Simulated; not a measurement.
# Tl2Ga2Se4, PBEsol: a self-consistent calculation at fixed positions

Program: an electronic-structure code (development build), plane waves with its own PAW datasets. The cell is strained, with displaced atoms. It was generated, and needn't be a real material.

## Input

Lengths are in Å, energies in eV and positions fractional. Keys for the starting density, mixing and convergence are left out.

```yaml
crystal:
  lattice:
    - [0.023621, 0.085799, 6.582876]
    - [3.971021, -3.985907, 3.252423]
    - [4.042357, 4.080865, -3.22278]
  atoms:
    - { symbol: Tl, position: [0.329416, 0.992552, 0.008092] }
    - { symbol: Tl, position: [0.73046, 0.030955, 0.082929] }
    - { symbol: Ga, position: [0.707657, 0.555269, 0.481029] }
    - { symbol: Ga, position: [0.301527, 0.486924, 0.518151] }
    - { symbol: Se, position: [0.639568, 0.52786, 0.800775] }
    - { symbol: Se, position: [0.1584, 0.193105, 0.526796] }
    - { symbol: Se, position: [0.344343, 0.562407, 0.195621] }
    - { symbol: Se, position: [0.82154, 0.892356, 0.480759] }
kpoints:
  mp_grid: { grid: [4, 3, 3], shift: [0.0, 0.0, 0.5] }
magnetization:
  spin_polarized: false
scf:
  occupations: { method: fermi_dirac }
  lower_state_search: "off"
hamiltonian:
  pseudopotentials: { kind: paw }
  xc: pbesol
basis:
  ecutwfc: 420
```

## Result

- Free energy: -51776.5465 eV per cell, -6472.0683 eV per atom (its zero depends on the PAW datasets)
- Energy extrapolated to zero smearing: -51776.5460 eV per cell
- Valence electrons: 116
- k-points at the start of the run: 19
- Spin: not polarised

Electrons near each atom are the smooth valence density's integral over a sphere (radii in Å: Tl 1.40, Ga 1.40, Se 1.40). The spheres may overlap, only waves up to 11 Å⁻¹ are summed, and the values aren't ionic charges.

| Atom | Electrons |
|---|---|
| Tl 1 | 11.28 |
| Tl 2 | 11.34 |
| Ga 3 | 12.17 |
| Ga 4 | 12.12 |
| Se 5 | 15.16 |
| Se 6 | 14.89 |
| Se 7 | 15.13 |
| Se 8 | 14.93 |

Long-wave Fourier components of the smooth valence density, as its integral over the cell times exp(-iG·r), in electrons:

| h k l | d, Å | Re | Im |
|---|---|---|---|
| 0 0 1 | 5.781 | -21.9 | -5.08 |
| 0 1 0 | 5.647 | -12.1 | 4.85 |
| 1 0 0 | 5.186 | -15.6 | 1.41 |
| 1 1 0 | 5.102 | 5.07 | -1.27 |
| 1 0 -1 | 5.068 | -7.78 | -1.98 |
| 1 1 -1 | 5.056 | -12.3 | 1.39 |
| 0 1 -1 | 4.074 | 9.09 | 8.46 |
| 0 1 1 | 4.006 | 19.2 | -3.69 |
| 2 1 -1 | 3.291 | 15.9 | -1.76 |
| 1 0 1 | 3.240 | -23.5 | -1.36 |
| 1 1 1 | 3.202 | 29.1 | -7.05 |
| 1 -1 0 | 3.184 | 35.0 | 12.8 |
| 1 1 -2 | 3.167 | -36.0 | 3.93 |
| 1 0 -2 | 3.154 | 27.1 | -1.39 |

This state isn't known to be the ground state.
